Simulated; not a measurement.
# Sn2Cd2S8Li4, a composed functional: a self-consistent calculation at fixed positions

Program: an electronic-structure code (development build), plane waves with its own PAW datasets. The cell is strained, with displaced atoms. It was generated, and needn't be a real material.

## Input

Lengths are in Å, energies in eV and positions fractional. Keys for the starting density, mixing and convergence are left out.

```yaml
crystal:
  lattice:
    - [8.298187, 0.10231, 0.055855]
    - [0.089615, 6.996559, 0.003501]
    - [0.045556, 0.00326, 6.529115]
  atoms:
    - { symbol: Sn, position: [0.508086, 0.172948, 0.784282] }
    - { symbol: Sn, position: [0.013611, 0.814789, 0.318754] }
    - { symbol: Cd, position: [0.494464, 0.868326, 0.327316] }
    - { symbol: Cd, position: [0.994712, 0.142566, 0.818872] }
    - { symbol: S, position: [0.496286, 0.187672, 0.179707] }
    - { symbol: S, position: [0.003139, 0.827142, 0.681517] }
    - { symbol: S, position: [0.505828, 0.816438, 0.697697] }
    - { symbol: S, position: [0.987468, 0.149888, 0.183861] }
    - { symbol: S, position: [0.24701, 0.320327, 0.685898] }
    - { symbol: S, position: [0.235935, 0.661728, 0.176911] }
    - { symbol: S, position: [0.733571, 0.342668, 0.673432] }
    - { symbol: S, position: [0.759742, 0.665767, 0.174141] }
    - { symbol: Li, position: [0.263239, 0.327183, 0.309291] }
    - { symbol: Li, position: [0.246621, 0.672506, 0.776839] }
    - { symbol: Li, position: [0.764061, 0.335792, 0.289621] }
    - { symbol: Li, position: [0.75113, 0.668025, 0.796552] }
kpoints:
  mp_grid: { grid: [2, 3, 3], shift: [0.5, 0.5, 0.5] }
magnetization:
  spin_polarized: false
scf:
  occupations: { method: fermi_dirac }
  lower_state_search: "off"
hamiltonian:
  pseudopotentials: { kind: paw }
  xc: { exchange: pbe, correlation: lyp }
basis:
  ecutwfc: 420
```

## Result

- Free energy: -36601.7838 eV per cell, -2287.6115 eV per atom (its zero depends on the PAW datasets)
- Energy extrapolated to zero smearing: -36601.7838 eV per cell
- Valence electrons: 128
- k-points at the start of the run: 9
- Spin: not polarised

Electrons near each atom are the smooth valence density's integral over a sphere (radii in Å: Sn 1.40, Cd 1.40, S 1.32, Li 1.40). The spheres may overlap, only waves up to 11 Å⁻¹ are summed, and the values aren't ionic charges.

| Atom | Electrons |
|---|---|
| Sn 1 | 12.24 |
| Sn 2 | 12.36 |
| Cd 3 | 18.74 |
| Cd 4 | 18.83 |
| S 5 | 5.35 |
| S 6 | 5.46 |
| S 7 | 5.34 |
| S 8 | 5.39 |
| S 9 | 5.32 |
| S 10 | 5.37 |
| S 11 | 5.35 |
| S 12 | 5.27 |
| Li 13 | 2.81 |
| Li 14 | 2.78 |
| Li 15 | 2.83 |
| Li 16 | 2.86 |

Long-wave Fourier components of the smooth valence density, as the integral over the cell of the density times exp(-iG·r), in electrons:

| h k l | d, Å | Re | Im |
|---|---|---|---|
| 1 0 0 | 8.296 | 0.41 | -0.07 |
| 0 1 0 | 6.995 | 28.4 | -0.16 |
| 0 0 1 | 6.529 | -2.92 | 1.49 |
| 1 1 0 | 5.415 | 1.30 | -5.09 |
| 1 -1 0 | 5.283 | -2.49 | 3.90 |
| 1 0 1 | 5.165 | 6.23 | 10.0 |
| 1 0 -1 | 5.097 | 10.1 | -7.13 |
| 0 1 1 | 4.775 | 31.3 | -14.3 |
| 0 1 -1 | 4.771 | -33.8 | -15.0 |
| 1 1 1 | 4.188 | 6.55 | 8.50 |
| 1 1 -1 | 4.149 | 5.21 | -10.4 |
| 2 0 0 | 4.148 | 42.8 | -0.72 |
| 1 -1 1 | 4.123 | 4.52 | 13.2 |
| 1 -1 -1 | 4.090 | 8.62 | -8.69 |

This state isn't known to be the ground state.
